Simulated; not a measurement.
# Te4In4Br4, r2SCAN: a self-consistent calculation at fixed positions

Program: an electronic-structure code (development build), plane waves with its own PAW datasets. The cell is strained, with displaced atoms. It was generated, and needn't be a real material.

## Input

Lengths are in Å, energies in eV and positions fractional. Keys for the starting density, mixing and convergence are left out.

```yaml
crystal:
  lattice:
    - [6.995056, 0.000118, -0.217615]
    - [0.000121, 7.333903, 0.055388]
    - [3.096323, 0.054098, 7.542215]
  atoms:
    - { symbol: Te, position: [0.759871, 0.157445, 0.458352] }
    - { symbol: Te, position: [0.741751, 0.640024, 0.048223] }
    - { symbol: Te, position: [0.249146, 0.873226, 0.573563] }
    - { symbol: Te, position: [0.257154, 0.359642, 0.950072] }
    - { symbol: In, position: [0.833106, 0.310175, 0.116691] }
    - { symbol: In, position: [0.673507, 0.794584, 0.385669] }
    - { symbol: In, position: [0.141611, 0.687442, 0.890083] }
    - { symbol: In, position: [0.351562, 0.21367, 0.634802] }
    - { symbol: Br, position: [0.822806, 0.09759, 0.897987] }
    - { symbol: Br, position: [0.702223, 0.604977, 0.605473] }
    - { symbol: Br, position: [0.255937, 0.894121, 0.068909] }
    - { symbol: Br, position: [0.234394, 0.411757, 0.459542] }
kpoints:
  mp_grid: { grid: [3, 3, 3], shift: [0.5, 0.0, 0.5] }
magnetization:
  spin_polarized: false
scf:
  occupations: { method: methfessel_paxton, width: 0.0837 }
  lower_state_search: "off"
hamiltonian:
  pseudopotentials: { kind: paw }
  xc: r2scan
basis:
  ecutwfc: 500
```

## Result

- Free energy: -61604.5672 eV per cell, -5133.7139 eV per atom (its zero depends on the PAW datasets)
- Energy extrapolated to zero smearing: -61604.5672 eV per cell
- Valence electrons: 144
- k-points at the start of the run: 14
- Spin: not polarised

Electrons near each atom are the smooth valence density's integral over a sphere (radii in Å: Te 1.40, In 1.40, Br 1.40). The spheres may overlap, only waves up to 11 Å⁻¹ are summed, and the values aren't ionic charges.

| Atom | Electrons |
|---|---|
| Te 1 | 14.13 |
| Te 2 | 14.22 |
| Te 3 | 14.20 |
| Te 4 | 14.26 |
| In 5 | 11.57 |
| In 6 | 11.51 |
| In 7 | 11.63 |
| In 8 | 11.65 |
| Br 9 | 6.17 |
| Br 10 | 6.22 |
| Br 11 | 6.16 |
| Br 12 | 6.19 |

Long-wave Fourier components of the smooth valence density, as the integral over the cell of the density times exp(-iG·r), in electrons:

| h k l | d, Å | Re | Im |
|---|---|---|---|
| 0 0 1 | 7.634 | 1.49 | 6.91 |
| 0 1 0 | 7.333 | -3.38 | -1.20 |
| 1 0 0 | 6.554 | 1.59 | 0.88 |
| 1 0 1 | 6.153 | 50.8 | -2.37 |
| 0 1 1 | 5.328 | -24.8 | 3.76 |
| 0 1 -1 | 5.250 | -27.1 | 0.82 |
| 1 -1 0 | 4.899 | -2.44 | -0.60 |
| 1 1 0 | 4.874 | -4.14 | -2.04 |
| 1 1 1 | 4.729 | -18.2 | 0.16 |
| 1 -1 1 | 4.698 | 16.2 | -0.08 |
| 1 0 -1 | 4.285 | -13.7 | -1.02 |
| 1 0 2 | 3.957 | -1.06 | 6.22 |
| 0 0 2 | 3.817 | 46.2 | -4.47 |
| 1 -1 -1 | 3.719 | -7.46 | -3.35 |

This state isn't known to be the ground state.
